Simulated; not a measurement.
# YCl2, PBEsol: a self-consistent calculation at fixed positions

Program: an electronic-structure code (development build), plane waves with its own PAW datasets. The system is an isolated atom, molecule or cluster in a periodic box.

## Input

Lengths are in Å, energies in eV and positions fractional. Keys for the starting density, mixing and convergence are left out.

```yaml
crystal:
  lattice:
    - [12.334411, 0.0, 0.0]
    - [0.0, 12.263527, 0.0]
    - [0.0, 0.0, 15.753009]
  atoms:
    - { symbol: "Y", position: [0.504581903, 0.512943832, 0.500090353] }
    - { symbol: Cl, position: [0.429196723, 0.56832251, 0.663944285] }
    - { symbol: Cl, position: [0.570803277, 0.43167749, 0.336055715] }
kpoints:
  mp_grid: { grid: [1, 1, 1], shift: [0.0, 0.0, 0.0] }
magnetization:
  spin_polarized: true
scf:
  occupations: { method: gaussian, width: 0.041 }
hamiltonian:
  pseudopotentials: { kind: paw }
  xc: pbesol
basis:
  ecutwfc: 420
```

## Result

- Free energy: -5918.0084 eV per cell, -1972.6695 eV per atom (its zero depends on the PAW datasets)
- Energy extrapolated to zero smearing: -5918.0084 eV per cell
- Valence electrons: 25
- k-points at the start of the run: 1
- Spin: collinear
- Total spin moment of the cell: about 1.0 μB

Electrons near each atom are the smooth valence density's integral over a sphere (radii in Å: Y 1.40, Cl 1.28). The spheres may overlap, only waves up to 11 Å⁻¹ are summed, and the values aren't ionic charges. The spin moments are the program's own, from other spheres that don't overlap.

| Atom | Electrons | Spin moment, μB |
|---|---|---|
| Y 1 | 8.54 | 0.29 |
| Cl 2 | 6.10 | -0.02 |
| Cl 3 | 6.09 | -0.02 |

Long-wave Fourier components of the smooth valence density, as its integral over the cell times exp(-iG·r), in electrons:

| h k l | d, Å | Re | Im |
|---|---|---|---|
| 0 0 1 | 15.753 | -17.3 | -0.01 |
| 1 0 0 | 12.334 | -22.4 | 0.29 |
| 0 1 0 | 12.264 | -22.5 | 0.78 |
| 1 0 1 | 9.712 | 20.9 | -0.27 |
| 1 0 -1 | 9.712 | 10.7 | -0.28 |
| 0 1 1 | 9.677 | 10.9 | -0.75 |
| 0 1 -1 | 9.677 | 20.7 | -0.77 |
| 1 1 0 | 8.697 | 22.6 | -1.02 |
| 1 -1 0 | 8.697 | 17.9 | 0.47 |
| 0 0 2 | 7.877 | 2.78 | 0.00 |
| 1 1 1 | 7.614 | -15.9 | 0.98 |
| 1 1 -1 | 7.614 | -15.5 | 0.99 |
| 1 -1 1 | 7.614 | -21.9 | -0.47 |
| 1 -1 -1 | 7.614 | -4.64 | -0.46 |

This state isn't known to be the ground state.
